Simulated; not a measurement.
# Cu2CaS2, B3LYP: a self-consistent calculation at fixed positions

Program: an electronic-structure code (development build), plane waves with its own PAW datasets. The cell is strained, with displaced atoms. It was generated, and needn't be a real material.

## Input

Lengths are in Å, energies in eV and positions fractional. Keys for the starting density, mixing and convergence are left out.

```yaml
crystal:
  lattice:
    - [1.996357, 3.462349, 0.039161]
    - [-2.012092, 3.471433, 0.029749]
    - [0.015582, 0.065868, 6.541691]
  atoms:
    - { symbol: Cu, position: [0.325996, 0.359278, 0.369383], spin: 1.0 }
    - { symbol: Cu, position: [0.693223, 0.663786, 0.617003], spin: 1.0 }
    - { symbol: Ca, position: [0.00631, 0.998087, 0.003913] }
    - { symbol: S, position: [0.282545, 0.387924, 0.71899] }
    - { symbol: S, position: [0.760656, 0.593076, 0.236206] }
kpoints:
  mp_grid: { grid: [3, 3, 2], shift: [0, 0, 0] }
magnetization:
  spin_polarized: true
scf:
  occupations: { method: methfessel_paxton, width: 0.0253 }
hamiltonian:
  pseudopotentials: { kind: paw }
  xc: b3lyp
basis:
  ecutwfc: 420
```

## Result

The hybrid ran on the mesh above. Its free energy and density were then corrected to a 5×5×3 mesh, by adding the change that a BLYP run showed between the two meshes.

- Free energy: -16905.9942 eV per cell, -3381.1988 eV per atom (its zero depends on the PAW datasets)
- Valence electrons: 60
- k-points at the start of the run: 10
- Spin: collinear, with every site's spin moment under 0.01 μB

Electrons near each atom are the smooth valence density's integral over a sphere (radii in Å: Cu 1.40, Ca 1.40, S 1.32). The spheres may overlap, only waves up to 11 Å⁻¹ are summed, and the values aren't ionic charges.

| Atom | Electrons |
|---|---|
| Cu 1 | 18.69 |
| Cu 2 | 18.62 |
| Ca 3 | 8.45 |
| S 4 | 5.56 |
| S 5 | 5.58 |

Long-wave Fourier components of the smooth valence density, as its integral over the cell times exp(-iG·r), in electrons:

| h k l | d, Å | Re | Im |
|---|---|---|---|
| 0 0 1 | 6.541 | -17.4 | -1.36 |
| 0 1 0 | 3.477 | -16.9 | 1.06 |
| 1 1 0 | 3.466 | -13.2 | 2.19 |
| 1 0 0 | 3.463 | -6.66 | 0.60 |
| 0 0 2 | 3.270 | 0.52 | -1.99 |
| 1 1 1 | 3.088 | 29.7 | -3.18 |
| 1 0 1 | 3.079 | 0.87 | -0.15 |
| 0 1 1 | 3.078 | 4.34 | 0.79 |
| 0 1 -1 | 3.063 | 31.4 | -2.88 |
| 1 0 -1 | 3.043 | 27.6 | -1.38 |
| 1 1 -1 | 3.038 | 3.41 | 0.17 |
| 1 1 2 | 2.403 | -16.0 | 1.15 |
| 1 0 2 | 2.395 | 28.2 | 0.15 |
| 0 1 2 | 2.389 | 27.8 | 0.90 |

This state isn't known to be the ground state.
